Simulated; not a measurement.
# Ni2Sb2, PBE +U: a self-consistent calculation at fixed positions

Program: an electronic-structure code (development build), plane waves with its own PAW datasets. The cell is a known structure type with other elements put in, at an estimated volume. It was generated, and needn't be a real material.

## Input

Lengths are in Å, energies in eV and positions fractional. Keys for the starting density, mixing and convergence are left out.

```yaml
crystal:
  lattice:
    - [5.38173425, 2.69086712, 2.69086712]
    - [2.69086712, 5.38173425, 2.69086712]
    - [2.69086712, 2.69086712, 5.38173425]
  atoms:
    - { symbol: Ni, position: [0.0, 0.0, 0.0], spin: 3.0 }
    - { symbol: Ni, position: [0.5, 0.5, 0.5], spin: 3.0 }
    - { symbol: Sb, position: [0.25, 0.25, 0.25] }
    - { symbol: Sb, position: [0.75, 0.75, 0.75] }
kpoints:
  mp_grid: { grid: [6, 6, 6], shift: [0.5, 0.5, 0.5] }
magnetization:
  spin_polarized: true
scf:
  occupations: { method: fermi_dirac, width: 0.0548 }
hamiltonian:
  pseudopotentials: { kind: paw }
  xc: pbe
  hubbard:
    projectors: all-electron-ortho-atomic
    sites: [{ species: Ni, l: d, u_eff: 6.67 }]
basis:
  ecutwfc: 420
```

## Result

- Free energy: -24643.1876 eV per cell, -6160.7969 eV per atom (its zero depends on the PAW datasets)
- Energy extrapolated to zero smearing: -24643.1762 eV per cell
- Valence electrons: 66
- k-points at the start of the run: 108 (the crystal's symmetry wasn't imposed)
- Spin: collinear
- Total spin moment of the cell: about 1.2 μB

Electrons near each atom are the smooth valence density's integral over a sphere (radii in Å: Ni 1.38, Sb 1.40). The spheres may overlap, only waves up to 11 Å⁻¹ are summed, and the values aren't ionic charges. The spin moments are the program's own, from other spheres that don't overlap.

| Atom | Electrons | Spin moment, μB |
|---|---|---|
| Ni 1 | 17.58 | 0.83 |
| Ni 2 | 17.58 | 0.83 |
| Sb 3 | 13.17 | -0.10 |
| Sb 4 | 13.17 | -0.10 |

Long-wave Fourier components of the smooth valence density, as its integral over the cell times exp(-iG·r), in electrons:

| h k l | d, Å | Re | Im |
|---|---|---|---|
| 1 0 1 | 3.107 | 9.50 | 0.00 |
| 1 1 0 | 3.107 | 9.50 | 0.00 |
| 0 1 1 | 3.107 | 9.50 | 0.00 |
| 2 2 2 | 3.107 | 9.51 | 0.00 |
| 1 2 1 | 2.691 | 41.7 | 0.00 |
| 1 1 2 | 2.691 | 41.7 | 0.00 |
| 2 1 1 | 2.691 | 41.8 | 0.00 |
| 0 1 -1 | 1.903 | 31.1 | 0.00 |
| 1 -1 0 | 1.903 | 31.3 | 0.00 |
| 1 0 -1 | 1.903 | 31.3 | 0.00 |
| 3 3 2 | 1.903 | 31.3 | 0.00 |
| 2 3 3 | 1.903 | 31.1 | 0.00 |
| 3 2 3 | 1.903 | 31.3 | 0.00 |
| 0 2 0 | 1.623 | 8.26 | 0.00 |

This state isn't known to be the ground state.
